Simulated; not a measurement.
# InLu3NBe, a composed functional: a self-consistent calculation at fixed positions

Program: an electronic-structure code (development build), plane waves with its own PAW datasets. The cell is a crystal's, with a point defect. It was generated, and needn't be a real material.

## Input

Lengths are in Å, energies in eV and positions fractional. Keys for the starting density, mixing and convergence are left out.

```yaml
crystal:
  lattice:
    - [4.878424, 0.010564, 0.008958]
    - [0.010564, 4.809082, -0.163165]
    - [0.008958, -0.163165, 4.850782]
  atoms:
    - { symbol: In, position: [0.01962, 0.994687, 0.978176] }
    - { symbol: Lu, position: [0.500602, 0.511228, 0.009656] }
    - { symbol: Lu, position: [0.985555, 0.479115, 0.48646] }
    - { symbol: Lu, position: [0.494875, 0.000103, 0.502668] }
    - { symbol: "N", position: [0.493226, 0.503609, 0.49812] }
    - { symbol: Be, position: [0.970053, 0.427532, 0.990703] }
kpoints:
  mp_grid: { grid: [4, 4, 4], shift: [0.5, 0.0, 0.0] }
magnetization:
  spin_polarized: false
scf:
  occupations: { method: fermi_dirac }
  lower_state_search: "off"
hamiltonian:
  pseudopotentials: { kind: paw }
  xc: { exchange: { rpw86: 0.7, pbe: 0.3 }, correlation: pbesol }
total_charge: -1
basis:
  ecutwfc: 420
```

## Result

- Free energy: -50497.7963 eV per cell, -8416.2994 eV per atom (its zero depends on the PAW datasets)
- Energy extrapolated to zero smearing: -50497.7359 eV per cell
- Valence electrons: 96
- k-points at the start of the run: 32
- Spin: not polarised

Electrons near each atom are the smooth valence density's integral over a sphere (radii in Å: In 1.40, Lu 1.40, N 1.02, Be 1.31). The spheres may overlap, only waves up to 11 Å⁻¹ are summed, and the values aren't ionic charges.

| Atom | Electrons |
|---|---|
| In 1 | 11.75 |
| Lu 2 | 23.20 |
| Lu 3 | 23.19 |
| Lu 4 | 23.00 |
| N 5 | 4.86 |
| Be 6 | 2.67 |

Long-wave Fourier components of the smooth valence density, as its integral over the cell times exp(-iG·r), in electrons:

| h k l | d, Å | Re | Im |
|---|---|---|---|
| 1 0 0 | 4.878 | -13.9 | 0.14 |
| 0 0 1 | 4.842 | -13.8 | -1.29 |
| 0 1 0 | 4.801 | -16.4 | -1.45 |
| 0 1 -1 | 3.531 | -7.20 | -0.68 |
| 1 0 1 | 3.443 | -5.07 | -1.20 |
| 1 0 -1 | 3.430 | -5.65 | -2.18 |
| 1 1 0 | 3.430 | -6.55 | -7.34 |
| 1 -1 0 | 3.414 | -7.25 | 0.54 |
| 0 1 1 | 3.300 | -7.31 | 7.50 |
| 1 1 -1 | 2.861 | 53.1 | 0.83 |
| 1 -1 1 | 2.859 | 53.3 | 0.85 |
| 1 1 1 | 2.741 | 51.1 | 2.82 |
| 1 -1 -1 | 2.726 | 51.1 | -1.15 |
| 2 0 0 | 2.439 | 53.6 | 2.47 |

This state isn't known to be the ground state.
